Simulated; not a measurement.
# BYbRh3, PBE +U: a self-consistent calculation at fixed positions

Program: an electronic-structure code (development build), plane waves with its own PAW datasets. The cell matches entry 1511320 of the Crystallography Open Database, at 1.001 times its volume per atom.

## Input

Lengths are in Å, energies in eV and positions fractional. Keys for the starting density, mixing and convergence are left out.

```yaml
crystal:
  lattice:
    - [4.14190634, 0.0, 0.0]
    - [0.0, 4.14190634, 0.0]
    - [0.0, 0.0, 4.14190634]
  atoms:
    - { symbol: B, position: [0.5, 0.5, 0.5] }
    - { symbol: Yb, position: [0.0, 0.0, 0.0] }
    - { symbol: Rh, position: [0.0, 0.5, 0.5] }
    - { symbol: Rh, position: [0.5, 0.0, 0.5] }
    - { symbol: Rh, position: [0.5, 0.5, 0.0] }
kpoints:
  mp_grid: { grid: [4, 4, 4], shift: [0.0, 0.0, 0.0] }
magnetization:
  spin_polarized: true
scf:
  occupations: { method: fermi_dirac }
hamiltonian:
  pseudopotentials: { kind: paw }
  xc: pbe
  hubbard:
    projectors: all-electron-ortho-atomic
    sites: [{ species: Yb, l: f, u_eff: 6.84 }]
basis:
  ecutwfc: 420
```

## Result

- Free energy: -33161.7317 eV per cell, -6632.3463 eV per atom (its zero depends on the PAW datasets)
- Energy extrapolated to zero smearing: -33161.6830 eV per cell
- Valence electrons: 78
- k-points at the start of the run: 36 (the crystal's symmetry wasn't imposed)
- Spin: collinear
- Total spin moment of the cell: about -0.9 μB

Electrons near each atom are the smooth valence density's integral over a sphere (radii in Å: B 1.15, Yb 1.40, Rh 1.40). The spheres may overlap, only waves up to 11 Å⁻¹ are summed, and the values aren't ionic charges. The spin moments are the program's own, from other spheres that don't overlap.

| Atom | Electrons | Spin moment, μB |
|---|---|---|
| B 1 | 3.54 | 0.00 |
| Yb 2 | 22.04 | -0.94 |
| Rh 3 | 16.54 | -0.01 |
| Rh 4 | 16.54 | 0.00 |
| Rh 5 | 16.54 | -0.01 |

Eigenvalues of the Hubbard occupation matrices (spin up; spin down):

- Yb 2 4f: 0.07 1.00 1.00 1.00 1.00 1.00 1.00; 1.00 1.00 1.00 1.00 1.00 1.00 1.00

Long-wave Fourier components of the smooth valence density, as its integral over the cell times exp(-iG·r), in electrons:

| h k l | d, Å | Re | Im |
|---|---|---|---|
| 0 0 1 | 4.142 | 3.93 | 0.00 |
| 0 1 0 | 4.142 | 3.93 | 0.00 |
| 1 0 0 | 4.142 | 3.93 | 0.00 |
| 0 1 1 | 2.929 | 6.80 | 0.00 |
| 0 1 -1 | 2.929 | 6.80 | 0.00 |
| 1 0 1 | 2.929 | 6.81 | 0.00 |
| 1 0 -1 | 2.929 | 6.81 | 0.00 |
| 1 1 0 | 2.929 | 6.80 | 0.00 |
| 1 -1 0 | 2.929 | 6.80 | 0.00 |
| 1 1 1 | 2.391 | 38.4 | 0.00 |
| 1 1 -1 | 2.391 | 38.4 | 0.00 |
| 1 -1 1 | 2.391 | 38.4 | 0.00 |
| 1 -1 -1 | 2.391 | 38.4 | 0.00 |
| 0 0 2 | 2.071 | 33.7 | 0.00 |

This state isn't known to be the ground state.
